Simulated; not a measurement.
# IrRb2F6, a composed functional: a self-consistent calculation at fixed positions

Program: an electronic-structure code (development build), plane waves with its own PAW datasets. The cell is a known structure type with other elements put in, then strained and with its atoms displaced. It was generated, and needn't be a real material.

## Input

Lengths are in Å, energies in eV and positions fractional. Keys for the starting density, mixing and convergence are left out.

```yaml
crystal:
  lattice:
    - [6.195382, -0.081585, -0.044639]
    - [-3.168346, 5.264377, 0.005236]
    - [-0.035816, -0.015827, 4.9909]
  atoms:
    - { symbol: Ir, position: [0.998482, 0.000214, 0.501257] }
    - { symbol: Rb, position: [0.661373, 0.334997, 0.1997] }
    - { symbol: Rb, position: [0.335926, 0.681519, 0.804706] }
    - { symbol: F, position: [0.153544, 0.304319, 0.283193] }
    - { symbol: F, position: [0.703032, 0.854009, 0.28712] }
    - { symbol: F, position: [0.157839, 0.857732, 0.280188] }
    - { symbol: F, position: [0.301799, 0.148017, 0.713784] }
    - { symbol: F, position: [0.847404, 0.709208, 0.711123] }
    - { symbol: F, position: [0.849442, 0.152545, 0.708262] }
kpoints:
  mp_grid: { grid: [2, 2, 2], shift: [0, 0, 0] }
magnetization:
  spin_polarized: false
scf:
  occupations: { method: fermi_dirac, width: 0.0959 }
hamiltonian:
  pseudopotentials: { kind: paw }
  xc:
    exchange: pbe
    correlation: pbe
    exx: { coeff: 0.447, omega: 0.25 }
basis:
  ecutwfc: 420
```

## Result

The hybrid ran on the mesh above. Its free energy and density were then corrected to a 4×4×4 mesh, by adding the change that a PBE run showed between the two meshes.

- Free energy: -23332.5617 eV per cell, -2592.5069 eV per atom (its zero depends on the PAW datasets)
- Valence electrons: 77
- k-points at the start of the run: 8
- Spin: not polarised

Electrons near each atom are the smooth valence density's integral over a sphere (radii in Å: Ir 1.40, Rb 1.40, F 0.96). The spheres may overlap, only waves up to 11 Å⁻¹ are summed, and the values aren't ionic charges.

| Atom | Electrons |
|---|---|
| Ir 1 | 16.79 |
| Rb 2 | 7.44 |
| Rb 3 | 7.44 |
| F 4 | 6.78 |
| F 5 | 6.81 |
| F 6 | 6.78 |
| F 7 | 6.80 |
| F 8 | 6.82 |
| F 9 | 6.80 |

Long-wave Fourier components of the smooth valence density, as its integral over the cell times exp(-iG·r), in electrons:

| h k l | d, Å | Re | Im |
|---|---|---|---|
| 1 -1 0 | 5.391 | 18.3 | -0.05 |
| 1 0 0 | 5.266 | 17.7 | -0.10 |
| 0 1 0 | 5.222 | 19.5 | 0.13 |
| 0 0 1 | 4.990 | -18.0 | -0.13 |
| 1 -1 -1 | 3.679 | -14.6 | -0.20 |
| 1 0 -1 | 3.651 | -15.4 | -0.93 |
| 1 -1 1 | 3.646 | -16.1 | -0.64 |
| 0 1 -1 | 3.620 | -14.2 | -0.29 |
| 0 1 1 | 3.596 | -16.1 | 0.99 |
| 1 0 1 | 3.594 | -15.0 | -0.60 |
| 2 -1 0 | 3.097 | 8.24 | 1.61 |
| 1 -2 0 | 3.070 | 8.47 | -0.25 |
| 1 1 0 | 3.001 | 8.14 | -0.19 |
| 2 -2 0 | 2.695 | -9.01 | -0.51 |

This state isn't known to be the ground state.
